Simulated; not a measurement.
# Sb2Na6, a composed functional: a self-consistent calculation at fixed positions

Program: an electronic-structure code (development build), plane waves with its own PAW datasets. The cell is disordered. It was generated, and needn't be a real material.

## Input

Lengths are in Å, energies in eV and positions fractional. Keys for the starting density, mixing and convergence are left out.

```yaml
crystal:
  lattice:
    - [6.080287, -0.824908, -0.702586]
    - [0.469974, 7.08885, 0.344213]
    - [-0.913149, -0.369598, 6.121975]
  atoms:
    - { symbol: Sb, position: [0.195508, 0.29345, 0.437011] }
    - { symbol: Sb, position: [0.341103, 0.637154, 0.234027] }
    - { symbol: Na, position: [0.465399, 0.055379, 0.135222] }
    - { symbol: Na, position: [0.95119, 0.127352, 0.84004] }
    - { symbol: Na, position: [0.553538, 0.770528, 0.736642] }
    - { symbol: Na, position: [0.961672, 0.884994, 0.334581] }
    - { symbol: Na, position: [0.035486, 0.583325, 0.74339] }
    - { symbol: Na, position: [0.754874, 0.461191, 0.117547] }
kpoints:
  mp_grid: { grid: [3, 3, 3], shift: [0.0, 0.0, 0.5] }
magnetization:
  spin_polarized: false
scf:
  occupations: { method: cold, width: 0.2774 }
  lower_state_search: "off"
hamiltonian:
  pseudopotentials: { kind: paw }
  xc: { exchange: rpbe, correlation: pbe }
basis:
  ecutwfc: 420
```

## Result

- Free energy: -21921.8599 eV per cell, -2740.2325 eV per atom (its zero depends on the PAW datasets)
- Energy extrapolated to zero smearing: -21921.8628 eV per cell
- Valence electrons: 84
- k-points at the start of the run: 14
- Spin: not polarised

Electrons near each atom are the smooth valence density's integral over a sphere (radii in Å: Sb 1.40, Na 1.40). The spheres may overlap, only waves up to 11 Å⁻¹ are summed, and the values aren't ionic charges.

| Atom | Electrons |
|---|---|
| Sb 1 | 13.03 |
| Sb 2 | 13.06 |
| Na 3 | 8.23 |
| Na 4 | 8.22 |
| Na 5 | 8.24 |
| Na 6 | 8.25 |
| Na 7 | 8.26 |
| Na 8 | 8.25 |

Long-wave Fourier components of the smooth valence density, as its integral over the cell times exp(-iG·r), in electrons:

| h k l | d, Å | Re | Im |
|---|---|---|---|
| 0 1 0 | 7.088 | -6.78 | 4.33 |
| 0 0 1 | 6.000 | -0.19 | -13.5 |
| 1 0 0 | 5.961 | 5.48 | -11.6 |
| 1 0 -1 | 4.888 | 3.01 | 3.81 |
| 1 -1 0 | 4.757 | 2.29 | 15.4 |
| 0 1 -1 | 4.675 | 2.56 | -0.24 |
| 0 1 1 | 4.489 | 0.47 | 4.29 |
| 1 1 0 | 4.389 | -3.90 | -4.64 |
| 1 -1 -1 | 4.088 | -7.21 | -5.20 |
| 1 1 -1 | 3.963 | 2.82 | 0.80 |
| 1 0 1 | 3.780 | -17.8 | 22.0 |
| 0 2 0 | 3.544 | -1.24 | -10.3 |
| 1 -1 1 | 3.448 | -22.8 | -9.66 |
| 1 1 1 | 3.233 | 13.9 | -15.6 |

This state isn't known to be the ground state.
